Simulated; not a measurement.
# SrFeO2, HSE06: a self-consistent calculation at fixed positions

Program: an electronic-structure code (development build), plane waves with its own PAW datasets. The cell is strained, with displaced atoms. It was generated, and needn't be a real material.

## Input

Lengths are in Å, energies in eV and positions fractional. Keys for the starting density, mixing and convergence are left out.

```yaml
crystal:
  lattice:
    - [3.841022, 0.010897, -0.023839]
    - [0.010897, 3.956794, -0.090543]
    - [-0.020755, -0.078831, 3.395918]
  atoms:
    - { symbol: Sr, position: [0.493315, 0.494358, 0.492468] }
    - { symbol: Fe, position: [0.004642, 0.010475, 0.979975], spin: 4.0 }
    - { symbol: O, position: [0.519358, 0.994283, 0.013787] }
    - { symbol: O, position: [0.004048, 0.490264, 0.015312] }
kpoints:
  mp_grid: { grid: [3, 3, 3], shift: [0, 0, 0] }
magnetization:
  spin_polarized: true
scf:
  occupations: { method: methfessel_paxton, width: 0.1527 }
hamiltonian:
  pseudopotentials: { kind: paw }
  xc: hse06
basis:
  ecutwfc: 420
```

## Result

The hybrid ran on the mesh above. Its free energy and density were then corrected to a 5×5×5 mesh, by adding the change that a PBE run showed between the two meshes.

- Free energy: -9163.5485 eV per cell, -2290.8871 eV per atom (its zero depends on the PAW datasets)
- Valence electrons: 38
- k-points at the start of the run: 14
- Spin: collinear
- Total spin moment of the cell: about 3.9 μB

Electrons near each atom are the smooth valence density's integral over a sphere (radii in Å: Sr 1.40, Fe 1.40, O 0.95). The spheres may overlap, only waves up to 11 Å⁻¹ are summed, and the values aren't ionic charges. The spin moments are the program's own, from other spheres that don't overlap.

| Atom | Electrons | Spin moment, μB |
|---|---|---|
| Sr 1 | 8.18 | -0.01 |
| Fe 2 | 16.03 | 3.35 |
| O 3 | 5.80 | 0.16 |
| O 4 | 5.78 | 0.17 |

Long-wave Fourier components of the smooth valence density, as its integral over the cell times exp(-iG·r), in electrons:

| h k l | d, Å | Re | Im |
|---|---|---|---|
| 0 1 0 | 3.954 | 6.60 | -1.20 |
| 1 0 0 | 3.841 | 6.67 | -0.12 |
| 0 0 1 | 3.393 | 16.3 | 0.34 |
| 1 1 0 | 2.762 | 6.31 | -0.49 |
| 1 -1 0 | 2.748 | 6.39 | 1.50 |
| 0 1 -1 | 2.635 | 14.2 | -2.18 |
| 1 0 -1 | 2.558 | 13.8 | -1.17 |
| 1 0 1 | 2.528 | 13.8 | 1.64 |
| 0 1 1 | 2.518 | 13.7 | 0.84 |
| 1 1 -1 | 2.186 | -0.79 | -2.54 |
| 1 -1 1 | 2.160 | -0.47 | 2.75 |
| 1 -1 -1 | 2.111 | -0.38 | -0.48 |
| 1 1 1 | 2.100 | -0.25 | 0.71 |
| 0 2 0 | 1.977 | 16.6 | -0.36 |

This state isn't known to be the ground state. A hybrid can settle in a wrong state on a partly filled d or f shell, so these values are doubtful.
